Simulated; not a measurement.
# Bi2Ho6Fe, PBE: a self-consistent calculation at fixed positions

Program: an electronic-structure code (development build), plane waves with its own PAW datasets. The cell is a known structure type with other elements put in, at an estimated volume. It was generated, and needn't be a real material.

## Input

Lengths are in Å, energies in eV and positions fractional. Keys for the starting density, mixing and convergence are left out.

```yaml
crystal:
  lattice:
    - [4.03592528, 6.99042407, 0.0]
    - [-4.03592528, 6.99042407, 0.0]
    - [0.0, 0.0, 4.09450135]
  atoms:
    - { symbol: Bi, position: [0.6667, 0.6666, 0.5] }
    - { symbol: Bi, position: [0.3333, 0.3334, 0.5] }
    - { symbol: Ho, position: [0.76206, 0.23794, 0.5], spin: 4.0 }
    - { symbol: Ho, position: [0.23794, 0.0, 0.5], spin: -4.0 }
    - { symbol: Ho, position: [0.0, 0.76206, 0.5], spin: 4.0 }
    - { symbol: Ho, position: [0.40153, 0.59847, 0.0], spin: -4.0 }
    - { symbol: Ho, position: [0.59847, 0.0, 0.0], spin: 4.0 }
    - { symbol: Ho, position: [0.0, 0.40153, 0.0], spin: -4.0 }
    - { symbol: Fe, position: [0.0, 0.0, 0.0], spin: 4.0 }
kpoints:
  mp_grid: { grid: [3, 3, 5], shift: [0.0, 0.0, 0.5] }
magnetization:
  spin_polarized: true
scf:
  occupations: { method: fermi_dirac }
hamiltonian:
  pseudopotentials: { kind: paw }
  xc: pbe
basis:
  ecutwfc: 420
```

## Result

- Free energy: -97192.7109 eV per cell, -10799.1901 eV per atom (its zero depends on the PAW datasets)
- Energy extrapolated to zero smearing: -97192.3430 eV per cell
- Valence electrons: 172
- k-points at the start of the run: 23 (the crystal's symmetry wasn't imposed)
- Spin: collinear
- Total spin moment of the cell: about 0.1 μB

Electrons near each atom are the smooth valence density's integral over a sphere (radii in Å: Bi 1.40, Ho 1.40, Fe 1.40). The spheres may overlap, only waves up to 11 Å⁻¹ are summed, and the values aren't ionic charges. The spin moments are the program's own, from other spheres that don't overlap.

| Atom | Electrons | Spin moment, μB |
|---|---|---|
| Bi 1 | 13.15 | 0.00 |
| Bi 2 | 13.15 | 0.00 |
| Ho 3 | 18.98 | 3.57 |
| Ho 4 | 18.98 | -3.72 |
| Ho 5 | 18.98 | 3.56 |
| Ho 6 | 18.91 | -3.61 |
| Ho 7 | 18.92 | 3.44 |
| Ho 8 | 18.92 | -3.61 |
| Fe 9 | 15.62 | 1.28 |

Long-wave Fourier components of the smooth valence density, as its integral over the cell times exp(-iG·r), in electrons:

| h k l | d, Å | Re | Im |
|---|---|---|---|
| 0 1 0 | 6.990 | 11.8 | 0.00 |
| 1 0 0 | 6.990 | 11.8 | 0.00 |
| 1 1 0 | 6.990 | 11.9 | 0.00 |
| 0 0 1 | 4.095 | -7.48 | 0.00 |
| 1 -1 0 | 4.036 | -0.28 | 4.23 |
| 1 2 0 | 4.036 | -0.28 | 4.23 |
| 2 1 0 | 4.036 | -0.29 | -4.23 |
| 0 1 1 | 3.533 | -4.76 | 0.00 |
| 0 1 -1 | 3.533 | -4.75 | 0.00 |
| 1 0 1 | 3.533 | -4.77 | 0.01 |
| 1 0 -1 | 3.533 | -4.77 | 0.01 |
| 1 1 1 | 3.533 | -4.77 | 0.01 |
| 1 1 -1 | 3.533 | -4.77 | 0.01 |
| 0 2 0 | 3.495 | 13.3 | 0.00 |

A later search on this cell and these settings reached a state 6.6 meV per atom lower, so the state above isn't the ground state. An open f shell has many self-consistent states, and a run often ends in a higher one.
